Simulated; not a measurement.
# K2Tm2S4, PBE: a self-consistent calculation at fixed positions

Program: an electronic-structure code (development build), plane waves with its own PAW datasets. The cell is strained, with displaced atoms. It was generated, and needn't be a real material.

## Input

Lengths are in Å, energies in eV and positions fractional. Keys for the starting density, mixing and convergence are left out.

```yaml
crystal:
  lattice:
    - [5.886054, 3.365456, 0.008313]
    - [-1.977368, 3.392043, 0.005443]
    - [0.010302, -2.243906, 7.139454]
  atoms:
    - { symbol: K, position: [0.986869, 0.02426, 0.015169] }
    - { symbol: K, position: [0.497392, 0.466356, 0.990386] }
    - { symbol: Tm, position: [0.242074, 0.74152, 0.495242], spin: 5.0 }
    - { symbol: Tm, position: [0.768724, 0.226417, 0.497659], spin: -5.0 }
    - { symbol: S, position: [0.104211, 0.356837, 0.696501] }
    - { symbol: S, position: [0.624973, 0.838081, 0.701206] }
    - { symbol: S, position: [0.397545, 0.122149, 0.304657] }
    - { symbol: S, position: [0.875357, 0.665618, 0.295567] }
kpoints:
  mp_grid: { grid: [3, 5, 3], shift: [0.5, 0.5, 0.5] }
magnetization:
  spin_polarized: true
scf:
  occupations: { method: cold, width: 0.1013 }
  lower_state_search: "off"
hamiltonian:
  pseudopotentials: { kind: paw }
  xc: pbe
total_charge: 1
basis:
  ecutwfc: 420
```

## Result

- Free energy: -32527.0106 eV per cell, -4065.8763 eV per atom (its zero depends on the PAW datasets)
- Valence electrons: 87
- Spin: collinear
- Total spin moment of the cell: about -0.1 μB

Electrons near each atom are the smooth valence density's integral over a sphere (radii in Å: K 1.40, Tm 1.40, S 1.32). The spheres may overlap, only waves up to 11 Å⁻¹ are summed, and the values aren't ionic charges. The spin moments are the program's own, from other spheres that don't overlap.

| Atom | Electrons | Spin moment, μB |
|---|---|---|
| K 1 | 7.86 | 0.00 |
| K 2 | 7.85 | 0.00 |
| Tm 3 | 20.75 | 1.73 |
| Tm 4 | 20.86 | -1.78 |
| S 5 | 5.38 | 0.03 |
| S 6 | 5.27 | -0.09 |
| S 7 | 5.31 | 0.05 |
| S 8 | 5.40 | -0.06 |

Long-wave Fourier components of the smooth valence density, as its integral over the cell times exp(-iG·r), in electrons:

| h k l | d, Å | Re | Im |
|---|---|---|---|
| 0 0 1 | 7.144 | -33.0 | -1.22 |
| 1 0 0 | 6.699 | 3.41 | 1.48 |
| 1 0 -1 | 5.311 | -3.06 | 0.99 |
| 1 0 1 | 4.550 | -3.30 | 0.04 |
| 0 1 0 | 3.788 | 2.17 | -1.14 |
| 0 1 -1 | 3.783 | -2.48 | -0.38 |
| 0 0 2 | 3.572 | 34.6 | 1.06 |
| 1 0 -2 | 3.375 | 1.97 | 1.83 |
| 1 -1 0 | 3.368 | -20.7 | 4.69 |
| 2 0 0 | 3.350 | -19.8 | 3.32 |
| 1 1 -1 | 3.342 | -20.7 | -0.36 |
| 1 -1 1 | 3.248 | 31.3 | -3.33 |
| 1 1 0 | 3.231 | 31.4 | 2.74 |
| 2 0 -1 | 3.230 | 30.9 | -1.55 |

This state isn't known to be the ground state. An open f shell has many self-consistent states, and a run often ends in a higher one.
